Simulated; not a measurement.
# BiN3H9, a composed functional: a self-consistent calculation at fixed positions

Program: an electronic-structure code (development build), plane waves with its own PAW datasets. The system is an isolated atom, molecule or cluster in a periodic box.

## Input

Lengths are in Å, energies in eV and positions fractional. Keys for the starting density, mixing and convergence are left out.

```yaml
crystal:
  lattice:
    - [15.707192, 0.0, 0.0]
    - [0.0, 15.567663, 0.0]
    - [0.0, 0.0, 14.222715]
  atoms:
    - { symbol: Bi, position: [0.506336865, 0.482583062, 0.511410385] }
    - { symbol: "N", position: [0.619963226, 0.410153836, 0.520022273] }
    - { symbol: H, position: [0.658511081, 0.419715153, 0.462685862] }
    - { symbol: H, position: [0.654901545, 0.425611023, 0.57886217] }
    - { symbol: H, position: [0.607146583, 0.344549602, 0.523742326] }
    - { symbol: "N", position: [0.39572785, 0.430405091, 0.446127209] }
    - { symbol: H, position: [0.394401944, 0.44317386, 0.377131372] }
    - { symbol: H, position: [0.393970114, 0.365799864, 0.453674888] }
    - { symbol: H, position: [0.341488919, 0.453689948, 0.474183171] }
    - { symbol: "N", position: [0.502889522, 0.610814439, 0.568674336] }
    - { symbol: H, position: [0.520527499, 0.655450398, 0.517841255] }
    - { symbol: H, position: [0.44349461, 0.624003343, 0.59254752] }
    - { symbol: H, position: [0.543355193, 0.616230336, 0.622868628] }
kpoints:
  mp_grid: { grid: [1, 1, 1], shift: [0.0, 0.0, 0.0] }
magnetization:
  spin_polarized: false
scf:
  occupations: { method: fermi_dirac, width: 0.0509 }
  lower_state_search: "off"
hamiltonian:
  pseudopotentials: { kind: paw }
  xc: { exchange: { rpbe: 0.43, pbe: 0.57 }, correlation: lyp }
total_charge: 1
basis:
  ecutwfc: 420
```

## Result

- Free energy: -13680.2199 eV per cell, -1052.3246 eV per atom (its zero depends on the PAW datasets)
- Energy extrapolated to zero smearing: -13680.2199 eV per cell
- Valence electrons: 38
- k-points at the start of the run: 1
- Spin: not polarised

Electrons near each atom are the smooth valence density's integral over a sphere (radii in Å: Bi 1.40, N 1.02, H 0.66). The spheres may overlap, only waves up to 11 Å⁻¹ are summed, and the values aren't ionic charges.

| Atom | Electrons |
|---|---|
| Bi 1 | 13.20 |
| N 2 | 5.52 |
| H 3 | 0.94 |
| H 4 | 0.93 |
| H 5 | 0.90 |
| N 6 | 5.59 |
| H 7 | 0.99 |
| H 8 | 0.96 |
| H 9 | 0.97 |
| N 10 | 5.54 |
| H 11 | 0.91 |
| H 12 | 0.96 |
| H 13 | 0.98 |

Long-wave Fourier components of the smooth valence density, as its integral over the cell times exp(-iG·r), in electrons:

| h k l | d, Å | Re | Im |
|---|---|---|---|
| 1 0 0 | 15.707 | -33.1 | 1.27 |
| 0 1 0 | 15.568 | -33.0 | -3.99 |
| 0 0 1 | 14.223 | -35.4 | 2.61 |
| 1 1 0 | 11.057 | 29.7 | 1.22 |
| 1 -1 0 | 11.057 | 28.1 | -2.83 |
| 1 0 1 | 10.543 | 28.6 | -4.25 |
| 1 0 -1 | 10.543 | 33.1 | 1.39 |
| 0 1 1 | 10.500 | 28.4 | 2.26 |
| 0 1 -1 | 10.500 | 33.3 | 5.95 |
| 1 1 1 | 8.729 | -23.6 | 1.79 |
| 1 1 -1 | 8.729 | -32.1 | -4.33 |
| 1 -1 1 | 8.729 | -26.5 | 4.26 |
| 1 -1 -1 | 8.729 | -25.8 | 2.14 |
| 2 0 0 | 7.854 | 21.7 | -1.46 |

This state isn't known to be the ground state.
